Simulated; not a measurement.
# Pb6Ce2, PBE: a self-consistent calculation at fixed positions

Program: an electronic-structure code (development build), plane waves with its own PAW datasets. The cell is strained, with displaced atoms. It was generated, and needn't be a real material.

## Input

Lengths are in Å, energies in eV and positions fractional. Keys for the starting density, mixing and convergence are left out.

```yaml
crystal:
  lattice:
    - [5.145454, -0.226455, -5.170415]
    - [-0.162235, 4.882783, 0.06422]
    - [4.973942, -0.098016, 4.998902]
  atoms:
    - { symbol: Pb, position: [0.246414, 0.495912, 0.783597] }
    - { symbol: Pb, position: [0.77458, 0.546396, 0.259656] }
    - { symbol: Pb, position: [0.028405, 0.997872, 0.49888] }
    - { symbol: Pb, position: [0.520505, 0.048944, 0.013211] }
    - { symbol: Pb, position: [0.269195, 0.486346, 0.288983] }
    - { symbol: Pb, position: [0.767956, 0.489986, 0.819833] }
    - { symbol: Ce, position: [0.021353, 0.962892, 0.986282] }
    - { symbol: Ce, position: [0.537983, 0.975689, 0.497929] }
kpoints:
  mp_grid: { grid: [3, 4, 3], shift: [0.0, 0.5, 0.0] }
magnetization:
  spin_polarized: false
scf:
  occupations: { method: fermi_dirac }
  lower_state_search: "off"
hamiltonian:
  pseudopotentials: { kind: paw }
  xc: pbe
basis:
  ecutwfc: 420
```

## Result

- Free energy: -84591.6713 eV per cell, -10573.9589 eV per atom (its zero depends on the PAW datasets)
- Energy extrapolated to zero smearing: -84591.3851 eV per cell
- Valence electrons: 108
- k-points at the start of the run: 18
- Spin: not polarised

Electrons near each atom are the smooth valence density's integral over a sphere (radii in Å: Pb 1.40, Ce 1.40). The spheres may overlap, only waves up to 11 Å⁻¹ are summed, and the values aren't ionic charges.

| Atom | Electrons |
|---|---|
| Pb 1 | 12.03 |
| Pb 2 | 12.07 |
| Pb 3 | 12.02 |
| Pb 4 | 12.03 |
| Pb 5 | 12.02 |
| Pb 6 | 12.09 |
| Ce 7 | 9.34 |
| Ce 8 | 9.27 |

Long-wave Fourier components of the smooth valence density, as its integral over the cell times exp(-iG·r), in electrons:

| h k l | d, Å | Re | Im |
|---|---|---|---|
| 1 0 0 | 7.283 | 2.21 | 0.29 |
| 0 0 1 | 7.050 | 4.00 | -1.42 |
| 1 0 -1 | 5.081 | -6.00 | 1.98 |
| 1 0 1 | 5.050 | -3.32 | 7.21 |
| 0 1 0 | 4.874 | -5.82 | 1.22 |
| 1 -1 0 | 4.176 | 1.74 | -3.45 |
| 0 1 -1 | 4.063 | -6.22 | -2.81 |
| 0 1 1 | 3.957 | -1.39 | -2.66 |
| 1 1 0 | 3.936 | -3.92 | 4.57 |
| 2 0 0 | 3.642 | -6.72 | -3.27 |
| 1 -1 1 | 3.626 | -8.60 | -10.9 |
| 1 -1 -1 | 3.561 | -6.61 | -4.53 |
| 0 0 2 | 3.525 | -1.24 | 15.3 |
| 1 1 -1 | 3.476 | -5.47 | -2.08 |

This state isn't known to be the ground state.
